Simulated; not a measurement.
# Cd3Pd3La3, PBE with spin-orbit coupling: a self-consistent calculation at fixed positions

Program: an electronic-structure code (development build), plane waves with its own PAW datasets. The cell is a known structure type with other elements put in, then strained and with its atoms displaced. It was generated, and needn't be a real material.

## Input

Lengths are in Å, energies in eV and positions fractional. Keys for the starting density, mixing and convergence are left out.

```yaml
crystal:
  lattice:
    - [3.900872, 6.815666, 0.085522]
    - [-3.898403, 6.81424, 0.055571]
    - [0.015844, 0.043092, 4.164407]
  atoms:
    - { symbol: Cd, position: [0.752841, 0.273622, 0.533879] }
    - { symbol: Cd, position: [0.269889, 0.987392, 0.489491] }
    - { symbol: Cd, position: [0.979353, 0.744625, 0.522995] }
    - { symbol: Pd, position: [0.006737, 0.986601, 0.960096] }
    - { symbol: La, position: [0.402021, 0.594805, 0.027169] }
    - { symbol: La, position: [0.589483, 0.991912, 0.97172] }
    - { symbol: La, position: [0.015643, 0.415411, 0.017511] }
    - { symbol: Pd, position: [0.673552, 0.652707, 0.594157] }
    - { symbol: Pd, position: [0.326233, 0.347085, 0.522725] }
kpoints:
  mp_grid: { grid: [3, 3, 4], shift: [0.0, 0.0, 0.5] }
magnetization:
  noncollinear: true
  spin_orbit: true
scf:
  occupations: { method: fermi_dirac }
hamiltonian:
  pseudopotentials: { kind: paw_fr }
  xc: pbe
basis:
  ecutwfc: 420
```

## Result

- Free energy: -64468.0278 eV per cell, -7163.1142 eV per atom (its zero depends on the PAW datasets)
- Energy extrapolated to zero smearing: -64467.8965 eV per cell
- Valence electrons: 147
- k-points at the start of the run: 18
- Spin: spinor wavefunctions, with every site's spin moment under 0.01 μB

Electrons near each atom are the smooth valence density's integral over a sphere (radii in Å: Cd 1.40, Pd 1.40, La 1.40). The spheres may overlap, only waves up to 11 Å⁻¹ are summed, and the values aren't ionic charges.

| Atom | Electrons |
|---|---|
| Cd 1 | 18.79 |
| Cd 2 | 18.80 |
| Cd 3 | 18.85 |
| Pd 4 | 17.22 |
| La 5 | 8.21 |
| La 6 | 8.21 |
| La 7 | 8.23 |
| Pd 8 | 17.35 |
| Pd 9 | 17.29 |

Long-wave Fourier components of the smooth valence density, as its integral over the cell times exp(-iG·r), in electrons:

| h k l | d, Å | Re | Im |
|---|---|---|---|
| 1 1 0 | 6.814 | 8.67 | -1.81 |
| 1 0 0 | 6.770 | 11.7 | 0.55 |
| 0 1 0 | 6.768 | 6.43 | 3.95 |
| 0 0 1 | 4.164 | -41.3 | 17.6 |
| 2 1 0 | 3.926 | 17.1 | 22.7 |
| 1 2 0 | 3.925 | 14.9 | -21.3 |
| 1 -1 0 | 3.900 | 16.7 | -22.5 |
| 1 1 1 | 3.586 | 10.1 | 2.47 |
| 1 0 1 | 3.574 | -2.76 | -0.41 |
| 0 1 1 | 3.552 | 7.14 | 0.37 |
| 0 1 -1 | 3.541 | 14.2 | 3.28 |
| 1 1 -1 | 3.521 | 7.05 | 1.14 |
| 1 0 -1 | 3.520 | 17.5 | -1.79 |
| 2 2 0 | 3.407 | -5.90 | -7.31 |

This state isn't known to be the ground state.
